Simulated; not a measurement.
# Ru2N2, r2SCAN +U: a self-consistent calculation at fixed positions

Program: an electronic-structure code (development build), plane waves with its own PAW datasets. The cell is a known structure type with other elements put in, at an estimated volume. It was generated, and needn't be a real material.

## Input

Lengths are in Å, energies in eV and positions fractional. Keys for the starting density, mixing and convergence are left out.

```yaml
crystal:
  lattice:
    - [2.33011181, 2.33011181, 0.0]
    - [-2.33011181, 2.33011181, 0.0]
    - [0.0, 0.0, 4.66022362]
  atoms:
    - { symbol: Ru, position: [0.0, 0.0, 0.0], spin: 5.0 }
    - { symbol: Ru, position: [0.5, 0.5, 0.5], spin: 5.0 }
    - { symbol: "N", position: [0.5, 0.0, 0.25] }
    - { symbol: "N", position: [0.0, 0.5, 0.75] }
kpoints:
  mp_grid: { grid: [6, 6, 4], shift: [0.5, 0.5, 0.5] }
magnetization:
  spin_polarized: true
scf:
  occupations: { method: fermi_dirac }
hamiltonian:
  pseudopotentials: { kind: paw }
  xc: r2scan
  hubbard:
    projectors: all-electron-ortho-atomic
    sites: [{ species: Ru, l: d, u_eff: 3.58 }]
basis:
  ecutwfc: 500
```

## Result

- Free energy: -12543.5917 eV per cell, -3135.8979 eV per atom (its zero depends on the PAW datasets)
- Energy extrapolated to zero smearing: -12543.5633 eV per cell
- Valence electrons: 42
- k-points at the start of the run: 12
- Spin: collinear, with every site's spin moment under 0.01 μB

Electrons near each atom are the smooth valence density's integral over a sphere (radii in Å: Ru 1.40, N 1.02). The spheres may overlap, only waves up to 11 Å⁻¹ are summed, and the values aren't ionic charges.

| Atom | Electrons |
|---|---|
| Ru 1 | 15.47 |
| Ru 2 | 15.47 |
| N 3 | 4.97 |
| N 4 | 4.97 |

Long-wave Fourier components of the smooth valence density, as the integral over the cell of the density times exp(-iG·r), in electrons:

| h k l | d, Å | Re | Im |
|---|---|---|---|
| 0 1 1 | 2.691 | 17.2 | -6.14 |
| 0 1 -1 | 2.691 | 17.2 | 6.14 |
| 1 0 1 | 2.691 | 17.2 | 6.14 |
| 1 0 -1 | 2.691 | 17.2 | -6.14 |
| 0 0 2 | 2.330 | 9.58 | 0.00 |
| 1 1 0 | 2.330 | 9.58 | 0.00 |
| 1 -1 0 | 2.330 | 9.58 | 0.00 |
| 0 2 0 | 1.648 | 10.5 | 0.00 |
| 1 1 2 | 1.648 | 10.5 | 0.00 |
| 1 1 -2 | 1.648 | 10.5 | 0.00 |
| 1 -1 2 | 1.648 | 10.5 | 0.00 |
| 1 -1 -2 | 1.648 | 10.5 | 0.00 |
| 2 0 0 | 1.648 | 10.5 | 0.00 |
| 0 1 3 | 1.405 | 5.16 | 1.54 |

This state isn't known to be the ground state.
